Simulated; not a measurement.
# Se4Li2Nb2, r2SCAN: a self-consistent calculation at fixed positions

Program: an electronic-structure code (development build), plane waves with its own PAW datasets. The cell is a crystal's, with a point defect. It was generated, and needn't be a real material. It carries a charge of -1 e.

## Input

Lengths are in Å, energies in eV and positions fractional. Keys for the starting density, mixing and convergence are left out.

```yaml
crystal:
  lattice:
    - [1.768477, 3.033483, 0.061708]
    - [-1.904321, 3.111913, 0.082725]
    - [-0.081395, 0.322939, 13.816769]
  atoms:
    - { symbol: Se, position: [0.320185, 0.330085, 0.122576] }
    - { symbol: Li, position: [0.665057, 0.660185, 0.635591] }
    - { symbol: Se, position: [0.388895, 0.265622, 0.378401] }
    - { symbol: Se, position: [0.709467, 0.690785, 0.869657] }
    - { symbol: Li, position: [0.993893, 0.02626, 0.008555] }
    - { symbol: Se, position: [0.987276, 0.019263, 0.514033] }
    - { symbol: Nb, position: [0.983049, 0.025298, 0.25597] }
    - { symbol: Nb, position: [0.994943, 0.034975, 0.750627] }
kpoints:
  mp_grid: { grid: [6, 6, 2], shift: [0.5, 0.5, 0.5] }
magnetization:
  spin_polarized: false
scf:
  occupations: { method: fermi_dirac }
  lower_state_search: "off"
hamiltonian:
  pseudopotentials: { kind: paw }
  xc: r2scan
total_charge: -1
basis:
  ecutwfc: 500
```

## Result

- Free energy: -31443.1776 eV per cell, -3930.3972 eV per atom (its zero depends on the PAW datasets)
- Energy extrapolated to zero smearing: -31443.1169 eV per cell
- Valence electrons: 97
- k-points at the start of the run: 36
- Spin: not polarised

Electrons near each atom are the smooth valence density's integral over a sphere (radii in Å: Se 1.40, Li 1.40, Nb 1.40). The spheres may overlap, only waves up to 11 Å⁻¹ are summed, and the values aren't ionic charges.

| Atom | Electrons |
|---|---|
| Se 1 | 15.24 |
| Li 2 | 3.10 |
| Se 3 | 15.26 |
| Se 4 | 15.29 |
| Li 5 | 2.73 |
| Se 6 | 15.06 |
| Nb 7 | 11.27 |
| Nb 8 | 11.25 |

Long-wave Fourier components of the smooth valence density, as the integral over the cell of the density times exp(-iG·r), in electrons:

| h k l | d, Å | Re | Im |
|---|---|---|---|
| 0 0 1 | 13.805 | -4.46 | -6.85 |
| 0 0 2 | 6.902 | -5.70 | 10.1 |
| 0 0 3 | 4.602 | -18.4 | -7.06 |
| 0 0 4 | 3.451 | -8.82 | -6.73 |
| 0 1 0 | 3.211 | 15.5 | -13.4 |
| 0 1 1 | 3.151 | -37.6 | 9.70 |
| 0 1 -1 | 3.105 | 8.26 | 6.54 |
| 1 0 0 | 3.092 | 9.70 | -2.86 |
| 1 1 0 | 3.068 | 3.93 | 7.62 |
| 1 0 1 | 3.026 | -28.1 | 10.5 |
| 1 1 1 | 3.025 | 4.24 | -0.84 |
| 1 0 -1 | 3.007 | 12.4 | -3.88 |
| 1 1 -1 | 2.966 | -33.8 | -5.55 |
| 0 1 2 | 2.949 | -7.92 | -0.96 |

This state isn't known to be the ground state.
